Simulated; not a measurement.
# TbHg, a composed functional +U: a self-consistent calculation at fixed positions

Program: an electronic-structure code (development build), plane waves with its own PAW datasets. The cell is a crystal's, with a point defect. It was generated, and needn't be a real material.

## Input

Lengths are in Å, energies in eV and positions fractional. Keys for the starting density, mixing and convergence are left out.

```yaml
crystal:
  lattice:
    - [-0.046069, 2.82456, 2.804684]
    - [2.834397, -0.031002, 2.789617]
    - [2.889595, 2.864691, -0.086199]
  atoms:
    - { symbol: Tb, position: [0.986686, 0.00653, 0.025919] }
    - { symbol: Hg, position: [0.500635, 0.514163, 0.493899] }
kpoints:
  mp_grid: { grid: [5, 6, 5], shift: [0.5, 0.5, 0.0] }
magnetization:
  spin_polarized: false
scf:
  occupations: { method: cold, width: 0.0144 }
hamiltonian:
  pseudopotentials: { kind: paw }
  xc: { exchange: r2scan, correlation: pbe }
  hubbard: { projectors: atomic, sites: [{ species: Tb, l: f, u_eff: 6.26 }] }
basis:
  ecutwfc: 500
```

## Result

- Free energy: -23775.3818 eV per cell, -11887.6909 eV per atom (its zero depends on the PAW datasets)
- Energy extrapolated to zero smearing: -23775.3817 eV per cell
- Valence electrons: 39
- k-points at the start of the run: 75
- Spin: not polarised

Electrons near each atom are the smooth valence density's integral over a sphere (radii in Å: Tb 1.40, Hg 1.40). The spheres may overlap, only waves up to 11 Å⁻¹ are summed, and the values aren't ionic charges.

| Atom | Electrons |
|---|---|
| Tb 1 | 16.81 |
| Hg 2 | 18.93 |

Eigenvalues of the Hubbard occupation matrices (for one spin):

- Tb 1 4f: 0.00 0.01 0.01 1.00 1.00 1.00 1.00

Long-wave Fourier components of the smooth valence density, as its integral over the cell times exp(-iG·r), in electrons:

| h k l | d, Å | Re | Im |
|---|---|---|---|
| 0 0 1 | 3.374 | -1.35 | -2.56 |
| 1 0 0 | 3.311 | -1.21 | 1.09 |
| 0 1 0 | 3.289 | -1.14 | 0.70 |
| 1 1 1 | 3.241 | -1.25 | -0.73 |
| 0 1 1 | 2.884 | 22.8 | -2.83 |
| 1 0 1 | 2.859 | 22.9 | -0.45 |
| 1 1 0 | 2.838 | 22.7 | -0.65 |
| 1 0 -1 | 2.059 | 15.7 | 1.59 |
| 0 1 -1 | 2.040 | 15.7 | -0.06 |
| 1 1 2 | 2.033 | 15.4 | -2.30 |
| 1 -1 0 | 2.028 | 15.5 | 1.63 |
| 2 1 1 | 1.990 | 15.2 | -0.73 |
| 1 2 1 | 1.988 | 15.1 | -2.31 |
| 0 1 2 | 1.758 | -0.27 | -2.18 |

This state isn't known to be the ground state.
